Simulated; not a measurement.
# O4K4Ag4, PBE with spin-orbit coupling: a self-consistent calculation at fixed positions

Program: an electronic-structure code (development build), plane waves with its own PAW datasets. The cell is strained, with displaced atoms. It was generated, and needn't be a real material.

## Input

Lengths are in Å, energies in eV and positions fractional. Keys for the starting density, mixing and convergence are left out.

```yaml
crystal:
  lattice:
    - [-0.10764, 0.190101, 5.311397]
    - [4.95355, -4.955548, 2.384988]
    - [4.890804, 4.785162, -2.580724]
  atoms:
    - { symbol: O, position: [0.010639, 0.301869, 0.306349] }
    - { symbol: O, position: [0.275545, 0.70767, 0.27669] }
    - { symbol: O, position: [0.995014, 0.702269, 0.709259] }
    - { symbol: O, position: [0.716251, 0.301044, 0.702158] }
    - { symbol: K, position: [0.486532, 0.677527, 0.665169] }
    - { symbol: K, position: [0.204202, 0.302379, 0.682638] }
    - { symbol: K, position: [0.500809, 0.318056, 0.309113] }
    - { symbol: K, position: [0.842307, 0.679648, 0.327463] }
    - { symbol: Ag, position: [0.169237, 0.986715, 0.323153] }
    - { symbol: Ag, position: [0.16139, 0.689042, 0.014198] }
    - { symbol: Ag, position: [0.848634, 0.009354, 0.70976] }
    - { symbol: Ag, position: [0.872036, 0.286548, 0.015466] }
kpoints:
  mp_grid: { grid: [4, 3, 3], shift: [0.0, 0.0, 0.5] }
magnetization:
  noncollinear: true
  spin_orbit: true
scf:
  occupations: { method: fermi_dirac, width: 0.1207 }
hamiltonian:
  pseudopotentials: { kind: paw_fr }
  xc: pbe
basis:
  ecutwfc: 420
```

## Result

- Free energy: -38791.2281 eV per cell, -3232.6023 eV per atom (its zero depends on the PAW datasets)
- Energy extrapolated to zero smearing: -38791.2273 eV per cell
- Valence electrons: 136
- k-points at the start of the run: 19
- Spin: spinor wavefunctions, with every site's spin moment under 0.01 μB

Electrons near each atom are the smooth valence density's integral over a sphere (radii in Å: O 0.95, K 1.40, Ag 1.40). The spheres may overlap, only waves up to 11 Å⁻¹ are summed, and the values aren't ionic charges.

| Atom | Electrons |
|---|---|
| O 1 | 5.58 |
| O 2 | 5.74 |
| O 3 | 5.55 |
| O 4 | 5.56 |
| K 5 | 7.89 |
| K 6 | 7.90 |
| K 7 | 7.89 |
| K 8 | 7.91 |
| Ag 9 | 18.13 |
| Ag 10 | 18.53 |
| Ag 11 | 18.10 |
| Ag 12 | 18.19 |

Long-wave Fourier components of the smooth valence density, as the integral over the cell of the density times exp(-iG·r), in electrons:

| h k l | d, Å | Re | Im |
|---|---|---|---|
| 0 1 0 | 7.096 | 4.70 | -0.69 |
| 0 0 1 | 6.870 | 2.67 | -2.25 |
| 0 1 -1 | 4.954 | -16.5 | -3.61 |
| 0 1 1 | 4.917 | -11.7 | 1.50 |
| 1 0 0 | 4.814 | 37.7 | -4.61 |
| 1 0 -1 | 4.741 | 38.8 | 1.47 |
| 1 1 0 | 4.592 | 36.4 | 0.31 |
| 1 1 -1 | 4.543 | 34.2 | 2.66 |
| 1 -1 0 | 3.567 | -11.8 | 1.92 |
| 0 2 0 | 3.548 | -26.8 | -3.29 |
| 1 -1 -1 | 3.530 | -6.71 | 1.56 |
| 1 0 1 | 3.446 | -9.79 | -0.27 |
| 0 0 2 | 3.435 | -23.7 | -1.91 |
| 1 0 -2 | 3.367 | -7.73 | -4.23 |

This state isn't known to be the ground state.
